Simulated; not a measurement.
# Pd3Tl3Ce3, PBE: a self-consistent calculation at fixed positions

Program: an electronic-structure code (development build), plane waves with its own PAW datasets. The cell matches entry 1524360 of the Crystallography Open Database, at 1.030 times its volume per atom.

## Input

Lengths are in Å, energies in eV and positions fractional. Keys for the starting density, mixing and convergence are left out.

```yaml
crystal:
  lattice:
    - [7.917646, 0.0, 0.0]
    - [-3.958823, 6.856884, 0.0]
    - [0.0, 0.0, 4.002249]
  atoms:
    - { symbol: Pd, position: [0.0, 0.0, 0.5] }
    - { symbol: Tl, position: [0.245, 0.0, 0.0] }
    - { symbol: Tl, position: [0.755, 0.755, 0.0] }
    - { symbol: Tl, position: [0.0, 0.245, 0.0] }
    - { symbol: Pd, position: [0.3333, 0.6667, 0.0] }
    - { symbol: Pd, position: [0.6667, 0.3333, 0.0] }
    - { symbol: Ce, position: [0.585, 0.0, 0.5] }
    - { symbol: Ce, position: [0.415, 0.415, 0.5] }
    - { symbol: Ce, position: [0.0, 0.585, 0.5] }
kpoints:
  mp_grid: { grid: [3, 3, 5], shift: [0.0, 0.0, 0.0] }
magnetization:
  spin_polarized: false
scf:
  occupations: { method: fermi_dirac }
  lower_state_search: "off"
hamiltonian:
  pseudopotentials: { kind: paw }
  xc: pbe
basis:
  ecutwfc: 420
```

## Result

- Free energy: -74983.0333 eV per cell, -8331.4481 eV per atom (its zero depends on the PAW datasets)
- Energy extrapolated to zero smearing: -74982.6879 eV per cell
- Valence electrons: 129
- k-points at the start of the run: 12
- Spin: not polarised

Electrons near each atom are the smooth valence density's integral over a sphere (radii in Å: Pd 1.40, Tl 1.40, Ce 1.40). The spheres may overlap, only waves up to 11 Å⁻¹ are summed, and the values aren't ionic charges.

| Atom | Electrons |
|---|---|
| Pd 1 | 17.37 |
| Tl 2 | 11.42 |
| Tl 3 | 11.41 |
| Tl 4 | 11.42 |
| Pd 5 | 17.27 |
| Pd 6 | 17.27 |
| Ce 7 | 9.29 |
| Ce 8 | 9.29 |
| Ce 9 | 9.29 |

Long-wave Fourier components of the smooth valence density, as its integral over the cell times exp(-iG·r), in electrons:

| h k l | d, Å | Re | Im |
|---|---|---|---|
| 0 1 0 | 6.857 | 5.04 | 0.00 |
| 1 0 0 | 6.857 | 5.04 | 0.00 |
| 1 -1 0 | 6.857 | 5.02 | 0.00 |
| 0 0 1 | 4.002 | 20.6 | 0.00 |
| 1 1 0 | 3.959 | 25.2 | -4.60 |
| 2 -1 0 | 3.959 | 25.2 | 4.60 |
| 1 -2 0 | 3.959 | 25.2 | -4.60 |
| 0 1 1 | 3.457 | -13.4 | 0.00 |
| 0 1 -1 | 3.457 | -13.4 | 0.00 |
| 1 0 1 | 3.457 | -13.4 | 0.00 |
| 1 0 -1 | 3.457 | -13.4 | 0.00 |
| 1 -1 1 | 3.457 | -13.4 | 0.00 |
| 1 -1 -1 | 3.457 | -13.4 | 0.00 |
| 0 2 0 | 3.428 | 3.04 | 0.00 |

This state isn't known to be the ground state.
